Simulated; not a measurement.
# O8Se2Li2Ba2, r2SCAN: a self-consistent calculation at fixed positions

Program: an electronic-structure code (development build), plane waves with its own PAW datasets. The cell is a known structure type with other elements put in, then strained and with its atoms displaced. It was generated, and needn't be a real material.

## Input

Lengths are in Å, energies in eV and positions fractional. Keys for the starting density, mixing and convergence are left out.

```yaml
crystal:
  lattice:
    - [5.380642, 0.015929, 0.011818]
    - [-2.676526, 4.686454, 0.000661]
    - [0.019844, 0.012739, 9.011453]
  atoms:
    - { symbol: O, position: [0.604612, 0.96388, 0.968961] }
    - { symbol: O, position: [0.672269, 0.618875, 0.460058] }
    - { symbol: O, position: [0.067736, 0.66161, 0.956532] }
    - { symbol: O, position: [0.393375, 0.055075, 0.455069] }
    - { symbol: O, position: [0.344302, 0.404907, 0.956711] }
    - { symbol: O, position: [0.937321, 0.307463, 0.459466] }
    - { symbol: Se, position: [0.330589, 0.672892, 0.892265] }
    - { symbol: Se, position: [0.669149, 0.342802, 0.39982] }
    - { symbol: Li, position: [0.31803, 0.658894, 0.505004] }
    - { symbol: Li, position: [0.662917, 0.322643, 0.018057] }
    - { symbol: Ba, position: [0.004703, 0.981421, 0.182792] }
    - { symbol: Ba, position: [0.004058, 0.02775, 0.695573] }
    - { symbol: O, position: [0.353763, 0.694874, 0.721848] }
    - { symbol: O, position: [0.659658, 0.338313, 0.235819] }
kpoints:
  mp_grid: { grid: [4, 4, 2], shift: [0.0, 0.0, 0.5] }
magnetization:
  spin_polarized: false
scf:
  occupations: { method: fermi_dirac, width: 0.0461 }
  lower_state_search: "off"
hamiltonian:
  pseudopotentials: { kind: paw }
  xc: r2scan
basis:
  ecutwfc: 500
```

## Result

- Free energy: -27841.4112 eV per cell, -1988.6722 eV per atom (its zero depends on the PAW datasets)
- Energy extrapolated to zero smearing: -27841.3764 eV per cell
- Valence electrons: 106
- k-points at the start of the run: 16
- Spin: not polarised

Electrons near each atom are the smooth valence density's integral over a sphere (radii in Å: O 0.95, Se 1.40, Li 1.40, Ba 1.40). The spheres may overlap, only waves up to 11 Å⁻¹ are summed, and the values aren't ionic charges.

| Atom | Electrons |
|---|---|
| O 1 | 5.82 |
| O 2 | 5.92 |
| O 3 | 6.08 |
| O 4 | 5.90 |
| O 5 | 5.91 |
| O 6 | 5.86 |
| Se 7 | 19.66 |
| Se 8 | 19.68 |
| Li 9 | 3.25 |
| Li 10 | 3.45 |
| Ba 11 | 7.32 |
| Ba 12 | 7.32 |
| O 13 | 5.99 |
| O 14 | 6.13 |

Long-wave Fourier components of the smooth valence density, as its integral over the cell times exp(-iG·r), in electrons:

| h k l | d, Å | Re | Im |
|---|---|---|---|
| 0 0 1 | 9.011 | -0.29 | 0.26 |
| 0 1 0 | 4.694 | -11.1 | 0.20 |
| 1 0 0 | 4.680 | -13.1 | -0.11 |
| 1 -1 0 | 4.657 | -13.4 | -0.19 |
| 0 0 2 | 4.506 | 20.3 | 28.8 |
| 0 1 1 | 4.168 | -21.7 | 18.8 |
| 1 0 1 | 4.162 | 23.6 | -18.7 |
| 0 1 -1 | 4.159 | 23.1 | 17.4 |
| 1 0 -1 | 4.145 | -23.6 | -18.6 |
| 1 -1 1 | 4.141 | -26.1 | 15.6 |
| 1 -1 -1 | 4.133 | 23.3 | 18.1 |
| 0 1 2 | 3.255 | -8.23 | -17.6 |
| 1 0 2 | 3.254 | -7.91 | -14.6 |
| 0 1 -2 | 3.246 | -8.30 | 15.4 |

This state isn't known to be the ground state.
